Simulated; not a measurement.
# CdGa2Se4, a composed functional: a self-consistent calculation at fixed positions

Program: an electronic-structure code (development build), plane waves with its own PAW datasets. The cell is a known structure type with other elements put in, at an estimated volume. It was generated, and needn't be a real material.

## Input

Lengths are in Å, energies in eV and positions fractional. Keys for the starting density, mixing and convergence are left out.

```yaml
crystal:
  lattice:
    - [0.0, 5.736322, 0.0]
    - [5.736322, 0.0, 0.0]
    - [2.868161, 2.868161, -5.329306]
  atoms:
    - { symbol: Cd, position: [0.0, 0.0, 0.0] }
    - { symbol: Ga, position: [0.5, 0.5, 0.0] }
    - { symbol: Ga, position: [0.75, 0.25, 0.5] }
    - { symbol: Se, position: [0.4049, 0.4092, 0.7252] }
    - { symbol: Se, position: [0.5908, 0.1301, 0.2748] }
    - { symbol: Se, position: [0.8699, 0.8656, 0.7252] }
    - { symbol: Se, position: [0.1344, 0.5951, 0.2748] }
kpoints:
  mp_grid: { grid: [4, 4, 4], shift: [0.0, 0.0, 0.5] }
magnetization:
  spin_polarized: false
scf:
  occupations: { method: fermi_dirac }
  lower_state_search: "off"
hamiltonian:
  pseudopotentials: { kind: paw }
  xc: { exchange: { rpw86: 0.69, pbe: 0.31 }, correlation: lyp }
basis:
  ecutwfc: 420
```

## Result

- Free energy: -37864.5811 eV per cell, -5409.2259 eV per atom (its zero depends on the PAW datasets)
- Energy extrapolated to zero smearing: -37864.5811 eV per cell
- Valence electrons: 110
- k-points at the start of the run: 12
- Spin: not polarised

Electrons near each atom are the smooth valence density's integral over a sphere (radii in Å: Cd 1.40, Ga 1.40, Se 1.40). The spheres may overlap, only waves up to 11 Å⁻¹ are summed, and the values aren't ionic charges.

| Atom | Electrons |
|---|---|
| Cd 1 | 18.79 |
| Ga 2 | 12.31 |
| Ga 3 | 12.27 |
| Se 4 | 15.15 |
| Se 5 | 15.15 |
| Se 6 | 15.15 |
| Se 7 | 15.15 |

Long-wave Fourier components of the smooth valence density, as its integral over the cell times exp(-iG·r), in electrons:

| h k l | d, Å | Re | Im |
|---|---|---|---|
| 0 0 1 | 5.329 | 8.58 | 0.00 |
| 0 1 0 | 5.051 | 1.53 | -10.5 |
| 0 1 1 | 5.051 | 1.53 | 10.5 |
| 1 0 0 | 5.051 | 1.53 | 10.5 |
| 1 0 1 | 5.051 | 1.53 | -10.5 |
| 1 1 1 | 4.056 | 16.4 | 0.00 |
| 1 -1 0 | 4.056 | 16.4 | 0.00 |
| 1 1 0 | 3.228 | 32.8 | 44.5 |
| 1 1 2 | 3.228 | 32.8 | -44.5 |
| 1 -1 1 | 3.228 | 32.8 | 44.5 |
| 1 -1 -1 | 3.228 | 32.8 | -44.5 |
| 0 1 2 | 3.021 | 9.06 | -9.24 |
| 0 1 -1 | 3.021 | 9.06 | 9.24 |
| 1 0 2 | 3.021 | 9.06 | 9.24 |

This state isn't known to be the ground state.
